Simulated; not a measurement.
# GaP, PBE: a self-consistent calculation at fixed positions

Program: an electronic-structure code (development build), plane waves with its own PAW datasets. The cell matches entry 9008846 of the Crystallography Open Database, at 0.976 times its volume per atom.

## Input

Lengths are in Å, energies in eV and positions fractional. Keys for the starting density, mixing and convergence are left out.

```yaml
crystal:
  lattice:
    - [0.0, 2.70328, 2.70328]
    - [2.70328, 0.0, 2.70328]
    - [2.70328, 2.70328, 0.0]
  atoms:
    - { symbol: Ga, position: [0.0, 0.0, 0.0] }
    - { symbol: P, position: [0.25, 0.25, 0.25] }
kpoints:
  mp_grid: { grid: [6, 6, 6], shift: [0.0, 0.0, 0.0] }
magnetization:
  spin_polarized: false
scf:
  occupations: { method: gaussian, width: 0.0285 }
  lower_state_search: "off"
hamiltonian:
  pseudopotentials: { kind: paw }
  xc: pbe
basis:
  ecutwfc: 420
```

## Result

- Free energy: -4539.5121 eV per cell, -2269.7561 eV per atom (its zero depends on the PAW datasets)
- Energy extrapolated to zero smearing: -4539.5121 eV per cell
- Valence electrons: 18
- k-points at the start of the run: 16
- Spin: not polarised

Electrons near each atom are the smooth valence density's integral over a sphere (radii in Å: Ga 1.40, P 1.39). The spheres may overlap, only waves up to 11 Å⁻¹ are summed, and the values aren't ionic charges.

| Atom | Electrons |
|---|---|
| Ga 1 | 12.38 |
| P 2 | 4.72 |

Long-wave Fourier components of the smooth valence density, as its integral over the cell times exp(-iG·r), in electrons:

| h k l | d, Å | Re | Im |
|---|---|---|---|
| 0 0 1 | 3.122 | 9.27 | -1.99 |
| 0 1 0 | 3.122 | 9.27 | -1.99 |
| 1 0 0 | 3.122 | 9.27 | -1.99 |
| 1 1 1 | 3.122 | 9.27 | 1.99 |
| 0 1 1 | 2.703 | 7.15 | 0.00 |
| 1 0 1 | 2.703 | 7.15 | 0.00 |
| 1 1 0 | 2.703 | 7.15 | 0.00 |
| 0 1 -1 | 1.911 | 6.87 | 0.00 |
| 1 0 -1 | 1.911 | 6.87 | 0.00 |
| 1 1 2 | 1.911 | 6.87 | 0.00 |
| 1 2 1 | 1.911 | 6.87 | 0.00 |
| 1 -1 0 | 1.911 | 6.87 | 0.00 |
| 2 1 1 | 1.911 | 6.87 | 0.00 |
| 0 1 2 | 1.630 | 5.76 | -0.15 |

This state isn't known to be the ground state.
